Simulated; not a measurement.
# SnSe4Cu2Hg, PBEsol +U: a self-consistent calculation at fixed positions

Program: an electronic-structure code (development build), plane waves with its own PAW datasets. The cell is a known structure type with other elements put in, then strained and with its atoms displaced. It was generated, and needn't be a real material.

## Input

Lengths are in Å, energies in eV and positions fractional. Keys for the starting density, mixing and convergence are left out.

```yaml
crystal:
  lattice:
    - [-0.005397, 5.950379, -0.013384]
    - [5.968657, -0.005397, 0.01612]
    - [2.965565, 2.98583, -5.912272]
  atoms:
    - { symbol: Sn, position: [0.508291, 0.507365, 0.989383] }
    - { symbol: Se, position: [0.624138, 0.644118, 0.256012] }
    - { symbol: Se, position: [0.376244, 0.915065, 0.727699] }
    - { symbol: Se, position: [0.128463, 0.11408, 0.247615] }
    - { symbol: Se, position: [0.889605, 0.368216, 0.73327] }
    - { symbol: Cu, position: [0.749078, 0.250288, 0.489233] }
    - { symbol: Cu, position: [0.252839, 0.758064, 0.502136] }
    - { symbol: Hg, position: [0.998211, 0.02393, 0.991466] }
kpoints:
  mp_grid: { grid: [4, 4, 3], shift: [0.0, 0.5, 0.0] }
magnetization:
  spin_polarized: true
scf:
  occupations: { method: fermi_dirac, width: 0.058 }
hamiltonian:
  pseudopotentials: { kind: paw }
  xc: pbesol
  hubbard:
    projectors: all-electron-ortho-atomic
    sites: [{ species: Cu, l: d, u_eff: 5.45 }]
    double_counting: amf
basis:
  ecutwfc: 420
```

## Result

- Free energy: -54493.1981 eV per cell, -6811.6498 eV per atom (its zero depends on the PAW datasets)
- Energy extrapolated to zero smearing: -54493.1894 eV per cell
- Valence electrons: 136
- k-points at the start of the run: 24
- Spin: collinear, with every site's spin moment under 0.01 μB

Electrons near each atom are the smooth valence density's integral over a sphere (radii in Å: Sn 1.40, Se 1.40, Cu 1.40, Hg 1.40). The spheres may overlap, only waves up to 11 Å⁻¹ are summed, and the values aren't ionic charges.

| Atom | Electrons |
|---|---|
| Sn 1 | 12.19 |
| Se 2 | 15.03 |
| Se 3 | 15.04 |
| Se 4 | 15.08 |
| Se 5 | 15.10 |
| Cu 6 | 18.40 |
| Cu 7 | 18.41 |
| Hg 8 | 18.83 |

Long-wave Fourier components of the smooth valence density, as its integral over the cell times exp(-iG·r), in electrons:

| h k l | d, Å | Re | Im |
|---|---|---|---|
| 0 0 1 | 5.913 | -9.80 | 0.55 |
| 0 1 0 | 5.340 | 10.8 | -3.39 |
| 1 0 1 | 5.325 | 8.72 | 1.96 |
| 0 1 1 | 5.317 | 8.08 | -1.72 |
| 1 0 0 | 5.306 | 5.72 | -0.35 |
| 1 -1 0 | 4.218 | -7.14 | 0.83 |
| 1 1 1 | 4.210 | -7.20 | -1.12 |
| 1 -1 1 | 3.445 | 57.4 | -41.3 |
| 1 1 0 | 3.431 | 48.9 | -50.3 |
| 1 1 2 | 3.429 | 52.4 | 47.2 |
| 1 -1 -1 | 3.422 | 54.1 | 47.0 |
| 0 1 -1 | 3.298 | 0.72 | -2.64 |
| 1 0 2 | 3.293 | -0.26 | 1.11 |
| 0 1 2 | 3.281 | 3.42 | -1.96 |

This state isn't known to be the ground state.
